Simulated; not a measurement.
# Fe2F4, PBE: a self-consistent calculation at fixed positions

Program: an electronic-structure code (development build), plane waves with its own PAW datasets. The cell is a known structure type with other elements put in, then strained and with its atoms displaced. It was generated, and needn't be a real material.

## Input

Lengths are in Å, energies in eV and positions fractional. Keys for the starting density, mixing and convergence are left out.

```yaml
crystal:
  lattice:
    - [4.560443, -0.042545, -0.022529]
    - [-0.042545, 4.595921, 0.064349]
    - [-0.015006, 0.042862, 3.056818]
  atoms:
    - { symbol: Fe, position: [0.010431, 0.96896, 0.045713] }
    - { symbol: Fe, position: [0.487418, 0.47398, 0.608483] }
    - { symbol: F, position: [0.278101, 0.323375, 0.024901] }
    - { symbol: F, position: [0.211846, 0.854463, 0.510114] }
    - { symbol: F, position: [0.673608, 0.648971, 0.969978] }
    - { symbol: F, position: [0.780886, 0.185698, 0.42422] }
kpoints:
  mp_grid: { grid: [4, 4, 6], shift: [0.5, 0.5, 0.0] }
magnetization:
  spin_polarized: false
scf:
  occupations: { method: fermi_dirac }
  lower_state_search: "off"
hamiltonian:
  pseudopotentials: { kind: paw }
  xc: pbe
basis:
  ecutwfc: 420
```

## Result

- Free energy: -12189.2997 eV per cell, -2031.5500 eV per atom (its zero depends on the PAW datasets)
- Energy extrapolated to zero smearing: -12189.1586 eV per cell
- Valence electrons: 60
- k-points at the start of the run: 48
- Spin: not polarised

Electrons near each atom are the smooth valence density's integral over a sphere (radii in Å: Fe 1.40, F 0.96). The spheres may overlap, only waves up to 11 Å⁻¹ are summed, and the values aren't ionic charges.

| Atom | Electrons |
|---|---|
| Fe 1 | 16.35 |
| Fe 2 | 17.30 |
| F 3 | 6.81 |
| F 4 | 6.79 |
| F 5 | 6.87 |
| F 6 | 6.74 |

Long-wave Fourier components of the smooth valence density, as the integral over the cell of the density times exp(-iG·r), in electrons:

| h k l | d, Å | Re | Im |
|---|---|---|---|
| 0 1 0 | 4.594 | -0.27 | -0.99 |
| 1 0 0 | 4.560 | -1.28 | -2.48 |
| 1 -1 0 | 3.266 | 26.0 | -4.57 |
| 1 1 0 | 3.207 | 26.7 | 1.55 |
| 0 0 1 | 3.056 | 2.57 | 1.98 |
| 0 1 1 | 2.578 | 5.80 | -7.40 |
| 1 0 -1 | 2.550 | 11.5 | 10.1 |
| 1 0 1 | 2.527 | 14.0 | -10.1 |
| 0 1 -1 | 2.512 | 9.87 | 13.0 |
| 0 2 0 | 2.297 | 9.59 | 7.14 |
| 2 0 0 | 2.280 | 3.93 | -2.29 |
| 1 -1 -1 | 2.262 | 14.6 | -5.05 |
| 1 1 1 | 2.227 | -10.8 | 0.56 |
| 1 -1 1 | 2.203 | 17.3 | 5.05 |

This state isn't known to be the ground state. Spin polarisation was switched off, and a magnetic state may lie much lower.
